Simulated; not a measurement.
# KRh2P2, a composed functional: a self-consistent calculation at fixed positions

Program: an electronic-structure code (development build), plane waves with its own PAW datasets. The cell is strained, with displaced atoms. It was generated, and needn't be a real material.

## Input

Lengths are in Å, energies in eV and positions fractional. Keys for the starting density, mixing and convergence are left out.

```yaml
crystal:
  lattice:
    - [0.043942, 3.753983, 0.067121]
    - [3.940889, 0.043942, -0.052601]
    - [2.080351, 1.786755, -6.693654]
  atoms:
    - { symbol: K, position: [0.99917, 0.991935, 0.009793] }
    - { symbol: Rh, position: [0.755043, 0.227511, 0.506494] }
    - { symbol: Rh, position: [0.272963, 0.71969, 0.506196] }
    - { symbol: P, position: [0.372876, 0.331065, 0.293564] }
    - { symbol: P, position: [0.618479, 0.649974, 0.701925] }
kpoints:
  mp_grid: { grid: [5, 5, 3], shift: [0.5, 0.5, 0.0] }
magnetization:
  spin_polarized: false
scf:
  occupations: { method: methfessel_paxton, width: 0.0229 }
  lower_state_search: "off"
hamiltonian:
  pseudopotentials: { kind: paw }
  xc: { exchange: { rpw86: 0.8, slater: 0.2 }, correlation: pbe }
basis:
  ecutwfc: 420
```

## Result

- Free energy: -15862.9696 eV per cell, -3172.5939 eV per atom (its zero depends on the PAW datasets)
- Energy extrapolated to zero smearing: -15862.9696 eV per cell
- Valence electrons: 53
- k-points at the start of the run: 38
- Spin: not polarised

Electrons near each atom are the smooth valence density's integral over a sphere (radii in Å: K 1.40, Rh 1.40, P 1.39). The spheres may overlap, only waves up to 11 Å⁻¹ are summed, and the values aren't ionic charges.

| Atom | Electrons |
|---|---|
| K 1 | 7.86 |
| Rh 2 | 16.61 |
| Rh 3 | 16.69 |
| P 4 | 4.80 |
| P 5 | 5.16 |

Long-wave Fourier components of the smooth valence density, as its integral over the cell times exp(-iG·r), in electrons:

| h k l | d, Å | Re | Im |
|---|---|---|---|
| 0 0 1 | 6.696 | -25.3 | 0.71 |
| 0 1 1 | 3.807 | 3.17 | -0.25 |
| 0 1 0 | 3.752 | 2.54 | 0.03 |
| 1 0 0 | 3.646 | 0.85 | 0.06 |
| 1 0 1 | 3.580 | 4.87 | -0.59 |
| 0 0 2 | 3.348 | 24.8 | -2.65 |
| 0 1 2 | 2.994 | 7.61 | -0.12 |
| 1 0 -1 | 2.923 | 8.96 | 0.30 |
| 0 1 -1 | 2.915 | 8.45 | 0.78 |
| 1 0 2 | 2.824 | 6.48 | -0.19 |
| 1 1 1 | 2.749 | -12.2 | -0.47 |
| 1 -1 0 | 2.685 | -11.5 | 4.58 |
| 1 1 0 | 2.549 | 22.1 | 1.61 |
| 1 1 2 | 2.537 | 21.7 | -0.42 |

This state isn't known to be the ground state.
